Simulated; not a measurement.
# SrGa4, a composed functional: a self-consistent calculation at fixed positions

Program: an electronic-structure code (development build), plane waves with its own PAW datasets. The cell matches entry 2206349 of the Crystallography Open Database, at 0.989 times its volume per atom.

## Input

Lengths are in Å, energies in eV and positions fractional. Keys for the starting density, mixing and convergence are left out.

```yaml
crystal:
  lattice:
    - [0.0, 4.431145, 0.0]
    - [4.431145, 0.0, 0.0]
    - [2.215572, 2.215572, -5.345391]
  atoms:
    - { symbol: Sr, position: [0.0, 0.0, 0.0] }
    - { symbol: Ga, position: [0.75, 0.25, 0.5] }
    - { symbol: Ga, position: [0.25, 0.75, 0.5] }
    - { symbol: Ga, position: [0.38299, 0.38299, 0.23402] }
    - { symbol: Ga, position: [0.61701, 0.61701, 0.76598] }
kpoints:
  mp_grid: { grid: [3, 3, 2], shift: [0, 0, 0] }
magnetization:
  spin_polarized: false
scf:
  occupations: { method: fermi_dirac }
hamiltonian:
  pseudopotentials: { kind: paw }
  xc:
    exchange: pbe
    correlation: pbe
    exx: { coeff: 0.482, omega: 0.324 }
basis:
  ecutwfc: 420
```

## Result

The hybrid ran on the mesh above. Its free energy and density were then corrected to a 5×5×4 mesh, by adding the change that a PBE run showed between the two meshes.

- Free energy: -18687.0481 eV per cell, -3737.4096 eV per atom (its zero depends on the PAW datasets)
- Valence electrons: 62
- k-points at the start of the run: 8
- Spin: not polarised

Electrons near each atom are the smooth valence density's integral over a sphere (radii in Å: Sr 1.40, Ga 1.40). The spheres may overlap, only waves up to 11 Å⁻¹ are summed, and the values aren't ionic charges.

| Atom | Electrons |
|---|---|
| Sr 1 | 8.00 |
| Ga 2 | 12.05 |
| Ga 3 | 12.05 |
| Ga 4 | 12.16 |
| Ga 5 | 12.16 |

Long-wave Fourier components of the smooth valence density, as its integral over the cell times exp(-iG·r), in electrons:

| h k l | d, Å | Re | Im |
|---|---|---|---|
| 0 0 1 | 5.345 | -13.0 | 0.00 |
| 0 1 0 | 4.093 | -9.42 | 0.00 |
| 0 1 1 | 4.093 | -9.42 | 0.00 |
| 1 0 0 | 4.093 | -9.42 | 0.00 |
| 1 0 1 | 4.093 | -9.42 | 0.00 |
| 1 1 1 | 3.133 | 4.73 | 0.00 |
| 1 -1 0 | 3.133 | 4.76 | 0.00 |
| 0 1 2 | 2.777 | 14.5 | 0.00 |
| 1 0 2 | 2.777 | 14.5 | 0.00 |
| 0 1 -1 | 2.777 | 14.5 | 0.00 |
| 1 0 -1 | 2.777 | 14.5 | 0.00 |
| 1 1 0 | 2.703 | 22.9 | 0.00 |
| 1 1 2 | 2.703 | 22.8 | 0.00 |
| 1 -1 1 | 2.703 | 22.9 | 0.00 |

This state isn't known to be the ground state.
